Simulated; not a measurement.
# Ga2Ge2Li2, BLYP with spin-orbit coupling: a self-consistent calculation at fixed positions

Program: an electronic-structure code (development build), plane waves with its own PAW datasets. The cell matches entry 1534280 of the Crystallography Open Database, at 1.027 times its volume per atom.

## Input

Lengths are in Å, energies in eV and positions fractional. Keys for the starting density, mixing and convergence are left out.

```yaml
crystal:
  lattice:
    - [4.212727, 0.0, 0.0]
    - [-2.106363, 3.648333, 0.0]
    - [0.0, 0.0, 6.844294]
  atoms:
    - { symbol: Ga, position: [0.3333, 0.6667, 0.059] }
    - { symbol: Ga, position: [0.6666, 0.3333, 0.559] }
    - { symbol: Ge, position: [0.3333, 0.6667, 0.444] }
    - { symbol: Ge, position: [0.6666, 0.3333, 0.944] }
    - { symbol: Li, position: [0.0, 0.0, 0.247] }
    - { symbol: Li, position: [0.0, 0.0, 0.747] }
kpoints:
  mp_grid: { grid: [5, 5, 3], shift: [0.0, 0.0, 0.0] }
magnetization:
  noncollinear: true
  spin_orbit: true
scf:
  occupations: { method: fermi_dirac }
hamiltonian:
  pseudopotentials: { kind: paw_fr }
  xc: blyp
basis:
  ecutwfc: 420
```

## Result

- Free energy: -16607.8839 eV per cell, -2767.9807 eV per atom (its zero depends on the PAW datasets)
- Energy extrapolated to zero smearing: -16607.8706 eV per cell
- Valence electrons: 60
- k-points at the start of the run: 24
- Spin: spinor wavefunctions, with every site's spin moment under 0.01 μB

Electrons near each atom are the smooth valence density's integral over a sphere (radii in Å: Ga 1.40, Ge 1.40, Li 1.40). The spheres may overlap, only waves up to 11 Å⁻¹ are summed, and the values aren't ionic charges.

| Atom | Electrons |
|---|---|
| Ga 1 | 12.24 |
| Ga 2 | 12.24 |
| Ge 3 | 13.15 |
| Ge 4 | 13.15 |
| Li 5 | 2.64 |
| Li 6 | 2.64 |

Long-wave Fourier components of the smooth valence density, as its integral over the cell times exp(-iG·r), in electrons:

| h k l | d, Å | Re | Im |
|---|---|---|---|
| 0 1 0 | 3.648 | -16.8 | 0.00 |
| 1 -1 0 | 3.648 | -16.8 | -0.01 |
| 1 0 0 | 3.648 | -16.8 | -0.01 |
| 0 0 2 | 3.422 | 26.4 | 0.20 |
| 0 1 1 | 3.220 | 12.0 | -1.19 |
| 0 1 -1 | 3.220 | -12.0 | -1.19 |
| 1 -1 1 | 3.220 | 12.0 | -1.19 |
| 1 -1 -1 | 3.220 | -12.0 | -1.19 |
| 1 0 1 | 3.220 | -12.0 | 1.19 |
| 1 0 -1 | 3.220 | 12.0 | 1.19 |
| 0 1 2 | 2.496 | -15.9 | -0.20 |
| 0 1 -2 | 2.496 | -15.9 | 0.20 |
| 1 -1 2 | 2.496 | -15.9 | -0.21 |
| 1 -1 -2 | 2.496 | -15.9 | 0.20 |

This state isn't known to be the ground state.
